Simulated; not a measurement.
# KZn, a composed functional: a self-consistent calculation at fixed positions

Program: an electronic-structure code (development build), plane waves with its own PAW datasets. The cell is a known structure type with other elements put in, then strained and with its atoms displaced. It was generated, and needn't be a real material.

## Input

Lengths are in Å, energies in eV and positions fractional. Keys for the starting density, mixing and convergence are left out.

```yaml
crystal:
  lattice:
    - [-0.033655, 3.065592, 3.155862]
    - [2.938981, -0.008883, 3.13109]
    - [2.968236, 3.070075, -0.038138]
  atoms:
    - { symbol: K, position: [0.01799, 0.996234, 0.000852] }
    - { symbol: Zn, position: [0.52016, 0.504638, 0.47006] }
kpoints:
  mp_grid: { grid: [5, 5, 5], shift: [0.0, 0.5, 0.0] }
magnetization:
  spin_polarized: false
scf:
  occupations: { method: fermi_dirac, width: 0.0293 }
  lower_state_search: "off"
hamiltonian:
  pseudopotentials: { kind: paw }
  xc: { exchange: { b88: 0.47, rpbe: 0.53 }, correlation: pbe }
basis:
  ecutwfc: 420
```

## Result

- Free energy: -4867.1826 eV per cell, -2433.5913 eV per atom (its zero depends on the PAW datasets)
- Energy extrapolated to zero smearing: -4867.1794 eV per cell
- Valence electrons: 21
- k-points at the start of the run: 63
- Spin: not polarised

Electrons near each atom are the smooth valence density's integral over a sphere (radii in Å: K 1.40, Zn 1.40). The spheres may overlap, only waves up to 11 Å⁻¹ are summed, and the values aren't ionic charges.

| Atom | Electrons |
|---|---|
| K 1 | 7.94 |
| Zn 2 | 11.05 |

Long-wave Fourier components of the smooth valence density, as its integral over the cell times exp(-iG·r), in electrons:

| h k l | d, Å | Re | Im |
|---|---|---|---|
| 0 0 1 | 3.567 | -3.26 | -1.75 |
| 1 0 0 | 3.561 | -3.38 | 0.51 |
| 0 1 0 | 3.522 | -3.43 | 0.40 |
| 1 1 1 | 3.509 | -3.43 | -0.83 |
| 1 1 0 | 3.162 | 13.8 | -1.81 |
| 1 0 1 | 3.072 | 13.6 | -0.08 |
| 0 1 1 | 2.970 | 13.3 | 1.43 |
| 0 1 -1 | 2.208 | 10.3 | -1.39 |
| 2 1 1 | 2.199 | 10.3 | -1.37 |
| 1 0 -1 | 2.187 | 9.97 | -2.50 |
| 1 2 1 | 2.143 | 10.1 | -0.22 |
| 1 -1 0 | 2.137 | 10.0 | -1.11 |
| 1 1 2 | 2.134 | 9.87 | 1.14 |
| 1 1 -1 | 1.903 | -3.09 | 1.85 |

This state isn't known to be the ground state.
